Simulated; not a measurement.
# NH, PBEsol: a self-consistent calculation at fixed positions

Program: an electronic-structure code (development build), plane waves with its own PAW datasets. The system is an isolated atom, molecule or cluster in a periodic box.

## Input

Lengths are in Å, energies in eV and positions fractional. Keys for the starting density, mixing and convergence are left out.

```yaml
crystal:
  lattice:
    - [8.403991, 0.0, 0.0]
    - [0.0, 9.304539, 0.0]
    - [0.0, 0.0, 7.816019]
  atoms:
    - { symbol: "N", position: [0.521050984, 0.448555232, 0.506358315], spin: 2.0 }
    - { symbol: H, position: [0.478949016, 0.551444768, 0.493641685] }
kpoints:
  mp_grid: { grid: [1, 1, 1], shift: [0.0, 0.0, 0.0] }
magnetization:
  spin_polarized: true
scf:
  occupations: { method: gaussian, width: 0.0738 }
hamiltonian:
  pseudopotentials: { kind: paw }
  xc: pbesol
basis:
  ecutwfc: 420
```

## Result

- Free energy: -390.2277 eV per cell, -195.1139 eV per atom (its zero depends on the PAW datasets)
- Energy extrapolated to zero smearing: -390.2277 eV per cell
- Valence electrons: 6
- k-points at the start of the run: 1
- Spin: collinear
- Total spin moment of the cell: about 2.0 μB

Electrons near each atom are the smooth valence density's integral over a sphere (radii in Å: N 1.02, H 0.66). The spheres may overlap, only waves up to 11 Å⁻¹ are summed, and the values aren't ionic charges. The spin moments are the program's own, from other spheres that don't overlap.

| Atom | Electrons | Spin moment, μB |
|---|---|---|
| N 1 | 4.48 | 0.50 |
| H 2 | 0.96 | -0.01 |

Long-wave Fourier components of the smooth valence density, as its integral over the cell times exp(-iG·r), in electrons:

| h k l | d, Å | Re | Im |
|---|---|---|---|
| 0 1 0 | 9.305 | -5.38 | -1.38 |
| 1 0 0 | 8.404 | -5.59 | 0.57 |
| 0 0 1 | 7.816 | -5.58 | 0.17 |
| 1 1 0 | 6.237 | 5.27 | 0.77 |
| 1 -1 0 | 6.237 | 4.78 | -1.78 |
| 0 1 1 | 5.985 | 5.09 | 1.13 |
| 0 1 -1 | 5.985 | 4.95 | 1.43 |
| 1 0 1 | 5.723 | 5.18 | -0.69 |
| 1 0 -1 | 5.723 | 5.24 | -0.37 |
| 1 1 1 | 4.875 | -4.96 | -0.57 |
| 1 1 -1 | 4.875 | -4.88 | -0.87 |
| 1 -1 1 | 4.875 | -4.37 | 1.78 |
| 1 -1 -1 | 4.875 | -4.56 | 1.52 |
| 0 2 0 | 4.652 | 3.87 | 2.20 |

This state isn't known to be the ground state.
